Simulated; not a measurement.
# O10La3Re2, r2SCAN: a self-consistent calculation at fixed positions

Program: an electronic-structure code (development build), plane waves with its own PAW datasets. The cell is strained, with displaced atoms. It was generated, and needn't be a real material.

## Input

Lengths are in Å, energies in eV and positions fractional. Keys for the starting density, mixing and convergence are left out.

```yaml
crystal:
  lattice:
    - [3.839678, 3.933415, 0.075655]
    - [3.822415, -3.916075, -0.017477]
    - [2.916633, -0.069365, -6.287625]
  atoms:
    - { symbol: O, position: [0.683548, 0.682732, 0.528356] }
    - { symbol: O, position: [0.333888, 0.326665, 0.469113] }
    - { symbol: O, position: [0.900483, 0.904362, 0.710069] }
    - { symbol: O, position: [0.078699, 0.098548, 0.278111] }
    - { symbol: La, position: [0.26921, 0.747508, 0.513523] }
    - { symbol: La, position: [0.749098, 0.265698, 0.495814] }
    - { symbol: O, position: [0.394, 0.873389, 0.781085] }
    - { symbol: O, position: [0.123225, 0.603654, 0.213592] }
    - { symbol: O, position: [0.606857, 0.129557, 0.210922] }
    - { symbol: O, position: [0.873566, 0.40223, 0.791528] }
    - { symbol: La, position: [0.995676, 0.997917, 0.003892] }
    - { symbol: Re, position: [0.636903, 0.636069, 0.827512] }
    - { symbol: Re, position: [0.362046, 0.365179, 0.175024] }
    - { symbol: O, position: [0.650601, 0.647764, 0.092231] }
    - { symbol: O, position: [0.346911, 0.34707, 0.906309] }
kpoints:
  mp_grid: { grid: [4, 4, 3], shift: [0.5, 0.0, 0.5] }
magnetization:
  spin_polarized: false
scf:
  occupations: { method: fermi_dirac, width: 0.0745 }
  lower_state_search: "off"
hamiltonian:
  pseudopotentials: { kind: paw }
  xc: r2scan
basis:
  ecutwfc: 500
```

## Result

- Free energy: -46257.5032 eV per cell, -3083.8335 eV per atom (its zero depends on the PAW datasets)
- Energy extrapolated to zero smearing: -46257.4618 eV per cell
- Valence electrons: 123
- k-points at the start of the run: 24
- Spin: not polarised

Electrons near each atom are the smooth valence density's integral over a sphere (radii in Å: O 0.95, La 1.40, Re 1.40). The spheres may overlap, only waves up to 11 Å⁻¹ are summed, and the values aren't ionic charges.

| Atom | Electrons |
|---|---|
| O 1 | 5.81 |
| O 2 | 5.80 |
| O 3 | 5.88 |
| O 4 | 5.84 |
| La 5 | 8.22 |
| La 6 | 8.24 |
| O 7 | 5.78 |
| O 8 | 5.77 |
| O 9 | 5.77 |
| O 10 | 5.79 |
| La 11 | 8.24 |
| Re 12 | 15.05 |
| Re 13 | 14.84 |
| O 14 | 5.84 |
| O 15 | 5.80 |

Long-wave Fourier components of the smooth valence density, as the integral over the cell of the density times exp(-iG·r), in electrons:

| h k l | d, Å | Re | Im |
|---|---|---|---|
| 0 0 1 | 6.308 | 4.36 | 0.06 |
| 1 0 0 | 5.250 | -11.7 | 1.14 |
| 0 1 0 | 5.177 | -12.4 | 0.22 |
| 0 1 1 | 4.842 | -22.5 | -0.36 |
| 1 0 1 | 4.792 | -19.0 | -0.86 |
| 1 -1 0 | 3.924 | 25.0 | 0.47 |
| 1 1 1 | 3.787 | 19.2 | -0.45 |
| 1 0 -1 | 3.552 | 13.2 | 0.46 |
| 0 1 -1 | 3.487 | 14.1 | -0.57 |
| 1 1 0 | 3.487 | 4.92 | -0.12 |
| 1 -1 -1 | 3.368 | 13.9 | 0.40 |
| 1 -1 1 | 3.297 | 14.7 | -0.62 |
| 0 1 2 | 3.190 | 0.56 | -1.13 |
| 0 0 2 | 3.154 | -9.09 | -1.19 |

This state isn't known to be the ground state.
